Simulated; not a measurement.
# ReAg2Cl6, a composed functional: a self-consistent calculation at fixed positions

Program: an electronic-structure code (development build), plane waves with its own PAW datasets. The cell is a slab in vacuum. It was generated, and needn't be a real material.

## Input

Lengths are in Å, energies in eV and positions fractional. Keys for the starting density, mixing and convergence are left out.

```yaml
crystal:
  lattice:
    - [6.516742, 0.0, 0.0]
    - [-3.4211, 5.789395, 0.0]
    - [0.0, 0.0, 20.75971434]
  atoms:
    - { symbol: Re, position: [0.689339, 0.354467, 0.49937708] }
    - { symbol: Ag, position: [0.384548, 0.708667, 0.4383383] }
    - { symbol: Ag, position: [0.960112, 0.00067, 0.55970604] }
    - { symbol: Cl, position: [0.39094, 0.295048, 0.44744251] }
    - { symbol: Cl, position: [0.508152, 0.53853, 0.59055313] }
    - { symbol: Cl, position: [0.446431, 0.960343, 0.53404778] }
    - { symbol: Cl, position: [0.014441, 0.455286, 0.55241131] }
    - { symbol: Cl, position: [0.85075, 0.32347, 0.40944687] }
    - { symbol: Cl, position: [0.883434, 0.724913, 0.47957686] }
kpoints:
  mp_grid: { grid: [3, 3, 1], shift: [0.0, 0.5, 0.0] }
magnetization:
  spin_polarized: false
scf:
  occupations: { method: fermi_dirac }
  lower_state_search: "off"
hamiltonian:
  pseudopotentials: { kind: paw }
  xc: { exchange: b88, correlation: lda }
efield:
  axis: 3
  dipole_correction: true
basis:
  ecutwfc: 420
```

## Result

- Free energy: -32927.6010 eV per cell, -3658.6223 eV per atom (its zero depends on the PAW datasets)
- Energy extrapolated to zero smearing: -32927.4656 eV per cell
- Valence electrons: 95
- k-points at the start of the run: 5
- Spin: not polarised

Electrons near each atom are the smooth valence density's integral over a sphere (radii in Å: Re 1.40, Ag 1.40, Cl 1.28). The spheres may overlap, only waves up to 11 Å⁻¹ are summed, and the values aren't ionic charges.

| Atom | Electrons |
|---|---|
| Re 1 | 14.24 |
| Ag 2 | 17.82 |
| Ag 3 | 17.85 |
| Cl 4 | 6.51 |
| Cl 5 | 6.17 |
| Cl 6 | 6.28 |
| Cl 7 | 6.40 |
| Cl 8 | 6.35 |
| Cl 9 | 6.50 |

Long-wave Fourier components of the smooth valence density, as its integral over the cell times exp(-iG·r), in electrons:

| h k l | d, Å | Re | Im |
|---|---|---|---|
| 0 0 1 | 20.760 | -87.9 | 0.35 |
| 0 0 2 | 10.380 | 68.8 | -0.68 |
| 0 0 3 | 6.920 | -43.1 | 0.96 |
| 0 1 0 | 5.789 | -6.02 | 2.50 |
| 1 -1 0 | 5.747 | -0.79 | 4.02 |
| 1 0 0 | 5.610 | -3.28 | 7.26 |
| 0 1 1 | 5.577 | 6.74 | 3.72 |
| 0 1 -1 | 5.577 | 3.48 | -8.26 |
| 1 -1 1 | 5.538 | 2.87 | 7.48 |
| 1 -1 -1 | 5.538 | -0.52 | -12.5 |
| 1 0 1 | 5.416 | -0.37 | -0.04 |
| 1 0 -1 | 5.416 | 6.34 | -14.2 |
| 0 0 4 | 5.190 | 17.4 | -1.20 |
| 0 1 2 | 5.056 | -6.60 | -9.84 |

This state isn't known to be the ground state.
